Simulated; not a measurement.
# BaSc4Si3, PBE with spin-orbit coupling: a self-consistent calculation at fixed positions

Program: an electronic-structure code (development build), plane waves with its own PAW datasets. The cell is a known structure type with other elements put in, at an estimated volume. It was generated, and needn't be a real material.

## Input

Lengths are in Å, energies in eV and positions fractional. Keys for the starting density, mixing and convergence are left out.

```yaml
crystal:
  lattice:
    - [4.73502, 0.0, 0.0]
    - [0.0, 4.73502, 0.0]
    - [0.0, 0.0, 8.845755]
  atoms:
    - { symbol: Ba, position: [0.0, 0.0, 0.0] }
    - { symbol: Sc, position: [0.0, 0.5, 0.3176] }
    - { symbol: Sc, position: [0.5, 0.0, 0.3176] }
    - { symbol: Sc, position: [0.0, 0.5, 0.6824] }
    - { symbol: Sc, position: [0.5, 0.0, 0.6824] }
    - { symbol: Si, position: [0.0, 0.0, 0.5] }
    - { symbol: Si, position: [0.5, 0.5, 0.1427] }
    - { symbol: Si, position: [0.5, 0.5, 0.8573] }
kpoints:
  mp_grid: { grid: [4, 4, 2], shift: [0.0, 0.0, 0.0] }
magnetization:
  noncollinear: true
  spin_orbit: true
scf:
  occupations: { method: fermi_dirac, width: 0.0194 }
hamiltonian:
  pseudopotentials: { kind: paw_fr }
  xc: pbe
basis:
  ecutwfc: 420
```

## Result

- Free energy: -16409.0976 eV per cell, -2051.1372 eV per atom (its zero depends on the PAW datasets)
- Energy extrapolated to zero smearing: -16409.0962 eV per cell
- Valence electrons: 66
- k-points at the start of the run: 12
- Spin: spinor wavefunctions, with every site's spin moment under 0.01 μB

Electrons near each atom are the smooth valence density's integral over a sphere (radii in Å: Ba 1.40, Sc 1.40, Si 1.40). The spheres may overlap, only waves up to 11 Å⁻¹ are summed, and the values aren't ionic charges.

| Atom | Electrons |
|---|---|
| Ba 1 | 7.40 |
| Sc 2 | 9.47 |
| Sc 3 | 9.47 |
| Sc 4 | 9.47 |
| Sc 5 | 9.47 |
| Si 6 | 3.35 |
| Si 7 | 3.30 |
| Si 8 | 3.30 |

Long-wave Fourier components of the smooth valence density, as its integral over the cell times exp(-iG·r), in electrons:

| h k l | d, Å | Re | Im |
|---|---|---|---|
| 0 0 1 | 8.846 | -7.25 | 0.00 |
| 0 1 0 | 4.735 | 3.67 | 0.00 |
| 1 0 0 | 4.735 | 3.67 | 0.00 |
| 0 0 2 | 4.423 | -14.5 | 0.00 |
| 0 1 1 | 4.175 | 0.64 | 0.00 |
| 0 1 -1 | 4.175 | 0.64 | 0.00 |
| 1 0 1 | 4.175 | 0.64 | 0.00 |
| 1 0 -1 | 4.175 | 0.64 | 0.00 |
| 1 1 0 | 3.348 | -18.8 | 0.00 |
| 1 -1 0 | 3.348 | -18.8 | 0.00 |
| 0 1 2 | 3.232 | 5.86 | 0.00 |
| 0 1 -2 | 3.232 | 5.86 | 0.00 |
| 1 0 2 | 3.232 | 5.86 | 0.00 |
| 1 0 -2 | 3.232 | 5.86 | 0.00 |

This state isn't known to be the ground state.
